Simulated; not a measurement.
# MgN2Cl2, r2SCAN50: a self-consistent calculation at fixed positions

Program: an electronic-structure code (development build), plane waves with its own PAW datasets. The cell is a known structure type with other elements put in, at an estimated volume. It was generated, and needn't be a real material.

## Input

Lengths are in Å, energies in eV and positions fractional. Keys for the starting density, mixing and convergence are left out.

```yaml
crystal:
  lattice:
    - [1.774808, 3.074052, 0.0]
    - [-1.774808, 3.074052, 0.0]
    - [0.0, 0.0, 6.111205]
  atoms:
    - { symbol: Mg, position: [0.0, 0.0, 0.0] }
    - { symbol: "N", position: [0.33333, 0.33334, 0.2759] }
    - { symbol: "N", position: [0.66667, 0.66666, 0.7241] }
    - { symbol: Cl, position: [0.33333, 0.33334, 0.622] }
    - { symbol: Cl, position: [0.66667, 0.66666, 0.378] }
kpoints:
  mp_grid: { grid: [4, 4, 2], shift: [0, 0, 0] }
magnetization:
  spin_polarized: false
scf:
  occupations: { method: fermi_dirac }
hamiltonian:
  pseudopotentials: { kind: paw }
  xc: r2scan50
basis:
  ecutwfc: 500
```

## Result

The hybrid ran on the mesh above. Its free energy and density were then corrected to a 6×6×3 mesh, by adding the change that an r2SCAN run showed between the two meshes.

- Free energy: -4844.8373 eV per cell, -968.9675 eV per atom (its zero depends on the PAW datasets)
- Valence electrons: 34
- k-points at the start of the run: 8
- Spin: not polarised

Electrons near each atom are the smooth valence density's integral over a sphere (radii in Å: Mg 1.40, N 1.02, Cl 1.28). The spheres may overlap, only waves up to 11 Å⁻¹ are summed, and the values aren't ionic charges.

| Atom | Electrons |
|---|---|
| Mg 1 | 8.57 |
| N 2 | 4.51 |
| N 3 | 4.51 |
| Cl 4 | 6.37 |
| Cl 5 | 6.37 |

Long-wave Fourier components of the smooth valence density, as its integral over the cell times exp(-iG·r), in electrons:

| h k l | d, Å | Re | Im |
|---|---|---|---|
| 0 0 1 | 6.111 | -1.08 | 0.00 |
| 1 0 0 | 3.074 | 0.16 | 0.00 |
| 0 1 0 | 3.074 | 0.16 | 0.00 |
| 1 1 0 | 3.074 | 0.16 | 0.00 |
| 0 0 2 | 3.056 | 1.01 | 0.00 |
| 1 0 1 | 2.746 | 7.71 | 0.00 |
| 1 0 -1 | 2.746 | 10.9 | 0.00 |
| 0 1 1 | 2.746 | 7.71 | 0.00 |
| 0 1 -1 | 2.746 | 10.9 | 0.00 |
| 1 1 1 | 2.746 | 10.9 | 0.00 |
| 1 1 -1 | 2.746 | 7.71 | 0.00 |
| 1 0 2 | 2.167 | 6.18 | 0.00 |
| 1 0 -2 | 2.167 | 9.93 | 0.00 |
| 0 1 2 | 2.167 | 6.18 | 0.00 |

This state isn't known to be the ground state.
